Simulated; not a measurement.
# Ni10Yb2, PBE +U: a self-consistent calculation at fixed positions

Program: an electronic-structure code (development build), plane waves with its own PAW datasets. The cell matches entry 1537958 of the Crystallography Open Database, at 1.037 times its volume per atom.

## Input

Lengths are in Å, energies in eV and positions fractional. Keys for the starting density, mixing and convergence are left out.

```yaml
crystal:
  lattice:
    - [2.45324014, 4.24914148, 0.0]
    - [-2.45324014, 4.24914148, 4.01061994]
    - [4.90648027, 0.0, 4.01061994]
  atoms:
    - { symbol: Ni, position: [0.0, 0.0, 0.5] }
    - { symbol: Ni, position: [0.5, 0.5, 0.0] }
    - { symbol: Ni, position: [0.25, 0.25, 0.25] }
    - { symbol: Ni, position: [0.75, 0.75, 0.75] }
    - { symbol: Ni, position: [0.0, 0.5, 0.0] }
    - { symbol: Ni, position: [0.5, 0.0, 0.5] }
    - { symbol: Yb, position: [0.0, 0.0, 0.0] }
    - { symbol: Yb, position: [0.5, 0.5, 0.5] }
    - { symbol: Ni, position: [0.0, 0.6667, 0.3333] }
    - { symbol: Ni, position: [0.5, 0.1667, 0.8333] }
    - { symbol: Ni, position: [0.49995, 0.83335, 0.16665] }
    - { symbol: Ni, position: [0.99995, 0.33335, 0.66665] }
kpoints:
  mp_grid: { grid: [4, 3, 3], shift: [0.5, 0.0, 0.0] }
magnetization:
  spin_polarized: true
scf:
  occupations: { method: fermi_dirac }
hamiltonian:
  pseudopotentials: { kind: paw }
  xc: pbe
  hubbard:
    projectors: all-electron-ortho-atomic
    sites:
      - { species: Ni, l: d, u_eff: 2.26 }
      - { species: Yb, l: f, u_eff: 2.06 }
basis:
  ecutwfc: 420
```

## Result

- Free energy: -85978.3655 eV per cell, -7164.8638 eV per atom (its zero depends on the PAW datasets)
- Energy extrapolated to zero smearing: -85978.1472 eV per cell
- Valence electrons: 228
- k-points at the start of the run: 18
- Spin: collinear

Electrons near each atom are the smooth valence density's integral over a sphere (radii in Å: Ni 1.38, Yb 1.40). The spheres may overlap, only waves up to 11 Å⁻¹ are summed, and the values aren't ionic charges. The spin moments are the program's own, from other spheres that don't overlap.

| Atom | Electrons | Spin moment, μB |
|---|---|---|
| Ni 1 | 17.86 | 0.51 |
| Ni 2 | 17.86 | 0.51 |
| Ni 3 | 17.86 | 0.52 |
| Ni 4 | 17.86 | 0.52 |
| Ni 5 | 17.86 | 0.51 |
| Ni 6 | 17.86 | 0.51 |
| Yb 7 | 22.08 | 0.30 |
| Yb 8 | 22.08 | 0.30 |
| Ni 9 | 17.86 | 0.43 |
| Ni 10 | 17.86 | 0.43 |
| Ni 11 | 17.86 | 0.43 |
| Ni 12 | 17.86 | 0.43 |

Long-wave Fourier components of the smooth valence density, as its integral over the cell times exp(-iG·r), in electrons:

| h k l | d, Å | Re | Im |
|---|---|---|---|
| 1 1 0 | 4.249 | -23.4 | 0.00 |
| 1 0 1 | 4.249 | -23.4 | -0.01 |
| 0 1 -1 | 4.249 | -23.4 | 0.01 |
| 0 1 1 | 4.011 | 7.52 | 0.00 |
| 1 0 -1 | 2.917 | 32.3 | 0.00 |
| 1 2 1 | 2.917 | 32.3 | 0.00 |
| 1 1 2 | 2.917 | 32.3 | -0.01 |
| 1 -1 0 | 2.917 | 32.3 | -0.01 |
| 0 0 2 | 2.917 | 32.3 | -0.01 |
| 0 2 0 | 2.917 | 32.3 | 0.01 |
| 2 1 1 | 2.453 | 52.8 | 0.02 |
| 1 2 -1 | 2.453 | 52.8 | -0.02 |
| 1 -1 2 | 2.453 | 52.8 | 0.03 |
| 2 2 0 | 2.125 | 69.2 | 0.00 |

This state isn't known to be the ground state.
